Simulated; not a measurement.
# Mo4As8, PBEsol: a self-consistent calculation at fixed positions

Program: an electronic-structure code (development build), plane waves with its own PAW datasets. The cell is a slab in vacuum. It was generated, and needn't be a real material.

## Input

Lengths are in Å, energies in eV and positions fractional. Keys for the starting density, mixing and convergence are left out.

```yaml
crystal:
  lattice:
    - [6.75449, 0.0, 0.0]
    - [-0.921762, -4.785669, 0.0]
    - [0.0, 0.0, 22.05105696]
  atoms:
    - { symbol: Mo, position: [0.775069, 0.233833, 0.47776993] }
    - { symbol: Mo, position: [0.860881, 0.035522, 0.61181562] }
    - { symbol: Mo, position: [0.316587, 0.581279, 0.38546905] }
    - { symbol: Mo, position: [0.40423, 0.396574, 0.51886004] }
    - { symbol: As, position: [0.989264, 0.222453, 0.38711601] }
    - { symbol: As, position: [0.074477, 0.032926, 0.52240696] }
    - { symbol: As, position: [0.105024, 0.582691, 0.48225978] }
    - { symbol: As, position: [0.208412, 0.384811, 0.61453095] }
    - { symbol: As, position: [0.666466, 0.697527, 0.44350586] }
    - { symbol: As, position: [0.756024, 0.500967, 0.57678056] }
    - { symbol: As, position: [0.413591, 0.111873, 0.41834903] }
    - { symbol: As, position: [0.521868, 0.922028, 0.55137568] }
kpoints:
  mp_grid: { grid: [3, 4, 1], shift: [0.5, 0.0, 0.0] }
magnetization:
  spin_polarized: false
scf:
  occupations: { method: fermi_dirac }
  lower_state_search: "off"
hamiltonian:
  pseudopotentials: { kind: paw }
  xc: pbesol
efield:
  axis: 3
  dipole_correction: true
basis:
  ecutwfc: 420
```

## Result

- Free energy: -58089.5845 eV per cell, -4840.7987 eV per atom (its zero depends on the PAW datasets)
- Energy extrapolated to zero smearing: -58089.4327 eV per cell
- Valence electrons: 176
- k-points at the start of the run: 7
- Spin: not polarised

Electrons near each atom are the smooth valence density's integral over a sphere (radii in Å: Mo 1.40, As 1.40). The spheres may overlap, only waves up to 11 Å⁻¹ are summed, and the values aren't ionic charges.

| Atom | Electrons |
|---|---|
| Mo 1 | 12.94 |
| Mo 2 | 12.60 |
| Mo 3 | 12.58 |
| Mo 4 | 12.95 |
| As 5 | 14.02 |
| As 6 | 14.39 |
| As 7 | 14.38 |
| As 8 | 13.97 |
| As 9 | 14.15 |
| As 10 | 14.18 |
| As 11 | 14.14 |
| As 12 | 14.18 |

Long-wave Fourier components of the smooth valence density, as its integral over the cell times exp(-iG·r), in electrons:

| h k l | d, Å | Re | Im |
|---|---|---|---|
| 0 0 1 | 22.051 | -154 | -0.77 |
| 0 0 2 | 11.025 | 100 | 0.96 |
| 0 0 3 | 7.350 | -37.3 | -0.30 |
| 1 0 0 | 6.633 | 3.30 | -3.16 |
| 1 0 1 | 6.351 | -8.56 | 5.69 |
| 1 0 -1 | 6.351 | 6.70 | -3.71 |
| 1 0 2 | 5.684 | 7.26 | -3.34 |
| 1 0 -2 | 5.684 | -15.6 | 10.8 |
| 0 0 4 | 5.513 | -9.40 | -1.03 |
| 1 0 3 | 4.924 | -2.08 | -0.95 |
| 1 0 -3 | 4.924 | 16.7 | -12.7 |
| 0 1 0 | 4.786 | -8.35 | -22.0 |
| 0 1 1 | 4.677 | 7.64 | 18.7 |
| 0 1 -1 | 4.677 | 5.78 | 15.9 |

This state isn't known to be the ground state.
